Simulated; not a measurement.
# Zn3N3In, PBE: a self-consistent calculation at fixed positions

Program: an electronic-structure code (development build), plane waves with its own PAW datasets. The cell is a crystal's, with a point defect. It was generated, and needn't be a real material.

## Input

Lengths are in Å, energies in eV and positions fractional. Keys for the starting density, mixing and convergence are left out.

```yaml
crystal:
  lattice:
    - [2.470451, 4.241228, -0.06341]
    - [-2.425313, 4.215168, -0.012779]
    - [-0.041905, -0.036407, 4.083213]
  atoms:
    - { symbol: Zn, position: [0.505901, 0.482469, 0.984493] }
    - { symbol: Zn, position: [0.497167, 0.002691, 0.010585] }
    - { symbol: Zn, position: [0.991951, 0.504969, 0.998414] }
    - { symbol: "N", position: [0.001619, 0.994363, 0.999427] }
    - { symbol: "N", position: [0.334807, 0.320069, 0.489625] }
    - { symbol: "N", position: [0.671366, 0.676309, 0.502578] }
    - { symbol: In, position: [0.908229, 0.90138, 0.498385] }
kpoints:
  mp_grid: { grid: [4, 4, 5], shift: [0.0, 0.0, 0.0] }
magnetization:
  spin_polarized: false
scf:
  occupations: { method: fermi_dirac }
  lower_state_search: "off"
hamiltonian:
  pseudopotentials: { kind: paw }
  xc: pbe
basis:
  ecutwfc: 420
```

## Result

- Free energy: -16698.9160 eV per cell, -2385.5594 eV per atom (its zero depends on the PAW datasets)
- Energy extrapolated to zero smearing: -16698.8660 eV per cell
- Valence electrons: 64
- k-points at the start of the run: 42
- Spin: not polarised

Electrons near each atom are the smooth valence density's integral over a sphere (radii in Å: Zn 1.40, N 1.02, In 1.40). The spheres may overlap, only waves up to 11 Å⁻¹ are summed, and the values aren't ionic charges.

| Atom | Electrons |
|---|---|
| Zn 1 | 11.33 |
| Zn 2 | 11.48 |
| Zn 3 | 11.46 |
| N 4 | 4.69 |
| N 5 | 4.49 |
| N 6 | 4.64 |
| In 7 | 11.91 |

Long-wave Fourier components of the smooth valence density, as its integral over the cell times exp(-iG·r), in electrons:

| h k l | d, Å | Re | Im |
|---|---|---|---|
| 1 0 0 | 4.255 | -1.74 | 5.93 |
| 1 1 0 | 4.228 | -6.91 | 9.47 |
| 0 1 0 | 4.217 | -1.46 | 4.69 |
| 0 0 1 | 4.082 | 15.3 | 0.10 |
| 1 0 -1 | 2.986 | -7.62 | -3.46 |
| 1 1 -1 | 2.963 | -4.12 | -7.70 |
| 0 1 1 | 2.946 | -8.09 | -6.37 |
| 0 1 -1 | 2.920 | -7.82 | -3.51 |
| 1 1 1 | 2.911 | -3.64 | -4.91 |
| 1 0 1 | 2.907 | -8.00 | -3.64 |
| 2 1 0 | 2.454 | -0.49 | 5.30 |
| 1 -1 0 | 2.447 | 6.96 | -2.53 |
| 1 2 0 | 2.432 | -0.71 | 4.81 |
| 2 0 0 | 2.128 | 22.1 | 5.23 |

This state isn't known to be the ground state.
